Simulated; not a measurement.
# Hf8O15N, PBE: a self-consistent calculation at fixed positions

Program: an electronic-structure code (development build), plane waves with its own PAW datasets. The cell is a crystal's, with a point defect. It was generated, and needn't be a real material.

## Input

Lengths are in Å, energies in eV and positions fractional. Keys for the starting density, mixing and convergence are left out.

```yaml
crystal:
  lattice:
    - [0.0, 5.11136112, 5.11136112]
    - [5.11136112, 0.0, 5.11136112]
    - [5.11136112, 5.11136112, 0.0]
  atoms:
    - { symbol: Hf, position: [0.001381099, 0.001381099, 0.001381099] }
    - { symbol: Hf, position: [0.001381099, 0.001381099, 0.495856704] }
    - { symbol: Hf, position: [0.001381099, 0.495856704, 0.001381099] }
    - { symbol: Hf, position: [0.0, 0.5, 0.5] }
    - { symbol: Hf, position: [0.495856704, 0.001381099, 0.001381099] }
    - { symbol: Hf, position: [0.5, 0.0, 0.5] }
    - { symbol: Hf, position: [0.5, 0.5, 0.0] }
    - { symbol: Hf, position: [0.5, 0.5, 0.5] }
    - { symbol: O, position: [0.125, 0.125, 0.125] }
    - { symbol: O, position: [0.125, 0.125, 0.625] }
    - { symbol: O, position: [0.125, 0.625, 0.125] }
    - { symbol: O, position: [0.125, 0.625, 0.625] }
    - { symbol: O, position: [0.625, 0.125, 0.125] }
    - { symbol: O, position: [0.625, 0.125, 0.625] }
    - { symbol: O, position: [0.625, 0.625, 0.125] }
    - { symbol: O, position: [0.625, 0.625, 0.625] }
    - { symbol: O, position: [0.375, 0.375, 0.375] }
    - { symbol: O, position: [0.375, 0.375, 0.875] }
    - { symbol: O, position: [0.375, 0.875, 0.375] }
    - { symbol: O, position: [0.375, 0.875, 0.875] }
    - { symbol: O, position: [0.875, 0.375, 0.375] }
    - { symbol: O, position: [0.875, 0.375, 0.875] }
    - { symbol: O, position: [0.875, 0.875, 0.375] }
    - { symbol: "N", position: [0.875, 0.875, 0.875], spin: 1.0 }
kpoints:
  mp_grid: { grid: [3, 3, 3], shift: [0.0, 0.0, 0.0] }
magnetization:
  spin_polarized: true
scf:
  occupations: { method: fermi_dirac }
hamiltonian:
  pseudopotentials: { kind: paw }
  xc: pbe
basis:
  ecutwfc: 420
```

## Result

- Free energy: -134704.7793 eV per cell, -5612.6991 eV per atom (its zero depends on the PAW datasets)
- Energy extrapolated to zero smearing: -134704.6917 eV per cell
- Valence electrons: 303
- k-points at the start of the run: 4
- Spin: collinear

Electrons near each atom are the smooth valence density's integral over a sphere (radii in Å: Hf 1.40, O 0.95, N 1.02). The spheres may overlap, only waves up to 11 Å⁻¹ are summed, and the values aren't ionic charges. The spin moments are the program's own, from other spheres that don't overlap.

| Atom | Electrons | Spin moment, μB |
|---|---|---|
| Hf 1 | 24.10 | 0.00 |
| Hf 2 | 24.10 | 0.00 |
| Hf 3 | 24.10 | 0.00 |
| Hf 4 | 24.06 | 0.00 |
| Hf 5 | 24.10 | 0.00 |
| Hf 6 | 24.06 | 0.00 |
| Hf 7 | 24.06 | 0.00 |
| Hf 8 | 24.06 | 0.00 |
| O 9 | 5.81 | 0.04 |
| O 10 | 5.79 | 0.03 |
| O 11 | 5.79 | 0.03 |
| O 12 | 5.79 | 0.03 |
| O 13 | 5.79 | 0.03 |
| O 14 | 5.79 | 0.03 |
| O 15 | 5.79 | 0.03 |
| O 16 | 5.80 | 0.01 |
| O 17 | 5.79 | 0.03 |
| O 18 | 5.80 | 0.00 |
| O 19 | 5.80 | 0.00 |
| O 20 | 5.80 | 0.00 |
| O 21 | 5.80 | 0.00 |
| O 22 | 5.80 | 0.00 |
| O 23 | 5.80 | 0.00 |
| N 24 | 4.90 | 0.31 |

Long-wave Fourier components of the smooth valence density, as its integral over the cell times exp(-iG·r), in electrons:

| h k l | d, Å | Re | Im |
|---|---|---|---|
| 0 1 0 | 5.902 | -0.66 | -1.86 |
| 1 0 0 | 5.902 | -0.66 | -1.86 |
| 1 1 1 | 5.902 | 0.66 | -1.86 |
| 0 0 1 | 5.902 | -0.66 | -1.86 |
| 0 1 1 | 5.111 | 0.00 | -2.49 |
| 1 0 1 | 5.111 | 0.00 | -2.49 |
| 1 1 0 | 5.111 | 0.00 | -2.49 |
| 1 -1 0 | 3.614 | -0.99 | 0.00 |
| 1 2 1 | 3.614 | 0.99 | 0.00 |
| 2 1 1 | 3.614 | 0.99 | 0.00 |
| 0 1 -1 | 3.614 | -0.99 | 0.00 |
| 1 0 -1 | 3.614 | -0.99 | 0.00 |
| 1 1 2 | 3.614 | 0.99 | 0.00 |
| 0 2 1 | 3.082 | 0.70 | -1.03 |

This state isn't known to be the ground state.
